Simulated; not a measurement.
# Co10Dy2, PBE: a self-consistent calculation at fixed positions

Program: an electronic-structure code (development build), plane waves with its own PAW datasets. The cell is strained, with displaced atoms. It was generated, and needn't be a real material.

## Input

Lengths are in Å, energies in eV and positions fractional. Keys for the starting density, mixing and convergence are left out.

```yaml
crystal:
  lattice:
    - [4.948296, 0.003958, -0.006963]
    - [-2.470721, 4.298236, -0.014126]
    - [-0.011395, -0.033272, 8.166558]
  atoms:
    - { symbol: Co, position: [0.508824, 0.999997, 0.250369] }
    - { symbol: Co, position: [0.494261, 0.001091, 0.74443] }
    - { symbol: Co, position: [0.503004, 0.50952, 0.253401] }
    - { symbol: Co, position: [0.495848, 0.49536, 0.754335] }
    - { symbol: Co, position: [0.997757, 0.489183, 0.254393] }
    - { symbol: Co, position: [0.995829, 0.491901, 0.752976] }
    - { symbol: Co, position: [0.345671, 0.67691, 0.995917] }
    - { symbol: Co, position: [0.331654, 0.67873, 0.500025] }
    - { symbol: Co, position: [0.676025, 0.352109, 0.005029] }
    - { symbol: Co, position: [0.679753, 0.335691, 0.50063] }
    - { symbol: Dy, position: [0.993175, 0.991071, 0.994509] }
    - { symbol: Dy, position: [0.992821, 0.995492, 0.508443] }
kpoints:
  mp_grid: { grid: [4, 4, 3], shift: [0.5, 0.0, 0.0] }
magnetization:
  spin_polarized: false
scf:
  occupations: { method: gaussian, width: 0.2731 }
  lower_state_search: "off"
hamiltonian:
  pseudopotentials: { kind: paw }
  xc: pbe
basis:
  ecutwfc: 420
```

## Result

- Free energy: -72464.1650 eV per cell, -6038.6804 eV per atom (its zero depends on the PAW datasets)
- Energy extrapolated to zero smearing: -72462.8546 eV per cell
- Valence electrons: 210
- k-points at the start of the run: 24
- Spin: not polarised

Electrons near each atom are the smooth valence density's integral over a sphere (radii in Å: Co 1.39, Dy 1.40). The spheres may overlap, only waves up to 11 Å⁻¹ are summed, and the values aren't ionic charges.

| Atom | Electrons |
|---|---|
| Co 1 | 16.84 |
| Co 2 | 16.86 |
| Co 3 | 16.83 |
| Co 4 | 16.86 |
| Co 5 | 16.84 |
| Co 6 | 16.87 |
| Co 7 | 16.75 |
| Co 8 | 16.78 |
| Co 9 | 16.74 |
| Co 10 | 16.78 |
| Dy 11 | 17.91 |
| Dy 12 | 17.90 |

Long-wave Fourier components of the smooth valence density, as its integral over the cell times exp(-iG·r), in electrons:

| h k l | d, Å | Re | Im |
|---|---|---|---|
| 0 0 1 | 8.166 | -0.65 | 1.58 |
| 0 1 0 | 4.300 | -26.8 | 1.95 |
| 1 0 0 | 4.292 | -26.0 | 3.63 |
| 1 -1 0 | 4.286 | -27.9 | 1.46 |
| 0 0 2 | 4.083 | 1.75 | 0.94 |
| 0 1 -1 | 3.818 | -2.25 | -0.18 |
| 1 0 -1 | 3.809 | -3.34 | -0.77 |
| 1 -1 1 | 3.798 | 5.19 | 0.66 |
| 1 -1 -1 | 3.793 | 1.73 | -1.85 |
| 0 1 1 | 3.792 | -1.41 | 2.44 |
| 1 0 1 | 3.789 | 1.31 | 1.72 |
| 0 1 -2 | 2.973 | 26.3 | 7.42 |
| 1 0 -2 | 2.968 | 24.5 | 1.38 |
| 1 -1 2 | 2.959 | 22.6 | -1.45 |

This state isn't known to be the ground state.
